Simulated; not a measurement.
# Pt6As2Ni2, a composed functional: a self-consistent calculation at fixed positions

Program: an electronic-structure code (development build), plane waves with its own PAW datasets. The system is an isolated atom, molecule or cluster in a periodic box.

## Input

Lengths are in Å, energies in eV and positions fractional. Keys for the starting density, mixing and convergence are left out.

```yaml
crystal:
  lattice:
    - [15.055617, 0.0, 0.0]
    - [0.0, 13.035042, 0.0]
    - [0.0, 0.0, 17.929522]
  atoms:
    - { symbol: Pt, position: [0.463249385, 0.481282849, 0.561870212] }
    - { symbol: As, position: [0.554311047, 0.469860493, 0.635328227] }
    - { symbol: Pt, position: [0.571365217, 0.604560706, 0.671322327] }
    - { symbol: Pt, position: [0.517033762, 0.389752944, 0.718452922] }
    - { symbol: Pt, position: [0.664709571, 0.428318079, 0.596310991] }
    - { symbol: Ni, position: [0.478692025, 0.424537139, 0.443439573], spin: 2 }
    - { symbol: Ni, position: [0.335290429, 0.387264149, 0.568069898], spin: 2 }
    - { symbol: Pt, position: [0.606407138, 0.520574133, 0.439560578] }
    - { symbol: As, position: [0.643067334, 0.601279853, 0.353802564] }
    - { symbol: Pt, position: [0.553781266, 0.612735851, 0.281547078] }
kpoints:
  mp_grid: { grid: [1, 1, 1], shift: [0.0, 0.0, 0.0] }
magnetization:
  spin_polarized: true
scf:
  occupations: { method: fermi_dirac }
hamiltonian:
  pseudopotentials: { kind: paw }
  xc: { exchange: slater, correlation: lda }
basis:
  ecutwfc: 420
```

## Result

- Free energy: -94528.1463 eV per cell, -9452.8146 eV per atom (its zero depends on the PAW datasets)
- Energy extrapolated to zero smearing: -94527.8905 eV per cell
- Valence electrons: 174
- k-points at the start of the run: 1
- Spin: collinear
- Total spin moment of the cell: about 1.9 μB

Electrons near each atom are the smooth valence density's integral over a sphere (radii in Å: Pt 1.40, As 1.40, Ni 1.38). The spheres may overlap, only waves up to 11 Å⁻¹ are summed, and the values aren't ionic charges. The spin moments are the program's own, from other spheres that don't overlap.

| Atom | Electrons | Spin moment, μB |
|---|---|---|
| Pt 1 | 17.69 | 0.12 |
| As 2 | 19.55 | 0.00 |
| Pt 3 | 17.49 | 0.00 |
| Pt 4 | 17.43 | 0.00 |
| Pt 5 | 17.49 | 0.00 |
| Ni 6 | 17.52 | 0.67 |
| Ni 7 | 17.17 | 0.90 |
| Pt 8 | 17.43 | 0.05 |
| As 9 | 16.39 | 0.00 |
| Pt 10 | 17.53 | -0.02 |

Long-wave Fourier components of the smooth valence density, as its integral over the cell times exp(-iG·r), in electrons:

| h k l | d, Å | Re | Im |
|---|---|---|---|
| 0 0 1 | 17.930 | -114 | 26.4 |
| 1 0 0 | 15.056 | -140 | 36.3 |
| 0 1 0 | 13.035 | -146 | -10.0 |
| 1 0 1 | 11.530 | 93.8 | -39.7 |
| 1 0 -1 | 11.530 | 83.7 | 3.99 |
| 0 1 1 | 10.543 | 128 | -7.45 |
| 0 1 -1 | 10.543 | 70.0 | 38.0 |
| 1 1 0 | 9.855 | 99.0 | -25.9 |
| 1 -1 0 | 9.855 | 137 | -37.7 |
| 0 0 2 | 8.965 | 8.72 | -32.4 |
| 1 1 1 | 8.636 | -90.3 | 32.8 |
| 1 1 -1 | 8.636 | -40.6 | -18.9 |
| 1 -1 1 | 8.636 | -71.2 | 38.8 |
| 1 -1 -1 | 8.636 | -108 | 15.1 |

This state isn't known to be the ground state.
